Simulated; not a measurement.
# Na2Cd2As2, PBE0: a self-consistent calculation at fixed positions

Program: an electronic-structure code (development build), plane waves with its own PAW datasets. The cell is a known structure type with other elements put in, at an estimated volume. It was generated, and needn't be a real material.

## Input

Lengths are in Å, energies in eV and positions fractional. Keys for the starting density, mixing and convergence are left out.

```yaml
crystal:
  lattice:
    - [4.247263, 0.0, 0.0]
    - [-2.123631, 3.678241, 0.0]
    - [0.0, 0.0, 9.948824]
  atoms:
    - { symbol: Na, position: [0.0, 0.0, 0.0] }
    - { symbol: Na, position: [0.0, 0.0, 0.5] }
    - { symbol: Cd, position: [0.3333, 0.6667, 0.75] }
    - { symbol: Cd, position: [0.6666, 0.3333, 0.25] }
    - { symbol: As, position: [0.3333, 0.6667, 0.25] }
    - { symbol: As, position: [0.6666, 0.3333, 0.75] }
kpoints:
  mp_grid: { grid: [3, 3, 1], shift: [0, 0, 0] }
magnetization:
  spin_polarized: false
scf:
  occupations: { method: fermi_dirac }
hamiltonian:
  pseudopotentials: { kind: paw }
  xc: pbe0
basis:
  ecutwfc: 420
```

## Result

The hybrid ran on the mesh above. Its free energy and density were then corrected to a 5×5×2 mesh, by adding the change that a PBE run showed between the two meshes.

- Free energy: -29204.2604 eV per cell, -4867.3767 eV per atom (its zero depends on the PAW datasets)
- Valence electrons: 88
- k-points at the start of the run: 4
- Spin: not polarised

Electrons near each atom are the smooth valence density's integral over a sphere (radii in Å: Na 1.40, Cd 1.40, As 1.40). The spheres may overlap, only waves up to 11 Å⁻¹ are summed, and the values aren't ionic charges.

| Atom | Electrons |
|---|---|
| Na 1 | 8.14 |
| Na 2 | 8.14 |
| Cd 3 | 19.04 |
| Cd 4 | 19.04 |
| As 5 | 14.31 |
| As 6 | 14.31 |

Long-wave Fourier components of the smooth valence density, as the integral over the cell of the density times exp(-iG·r), in electrons:

| h k l | d, Å | Re | Im |
|---|---|---|---|
| 0 0 2 | 4.974 | -44.4 | 0.00 |
| 0 1 0 | 3.678 | -12.3 | 0.00 |
| 1 0 0 | 3.678 | -12.3 | -0.01 |
| 1 -1 0 | 3.678 | -12.3 | -0.01 |
| 0 1 1 | 3.450 | -6.20 | 0.00 |
| 0 1 -1 | 3.450 | 6.20 | 0.00 |
| 1 0 1 | 3.450 | 6.20 | 0.00 |
| 1 0 -1 | 3.450 | -6.20 | 0.00 |
| 1 -1 1 | 3.450 | -6.20 | 0.00 |
| 1 -1 -1 | 3.450 | 6.20 | 0.00 |
| 0 1 2 | 2.958 | 36.5 | 0.00 |
| 0 1 -2 | 2.958 | 36.5 | 0.00 |
| 1 0 2 | 2.958 | 36.5 | 0.01 |
| 1 0 -2 | 2.958 | 36.5 | 0.01 |

This state isn't known to be the ground state.
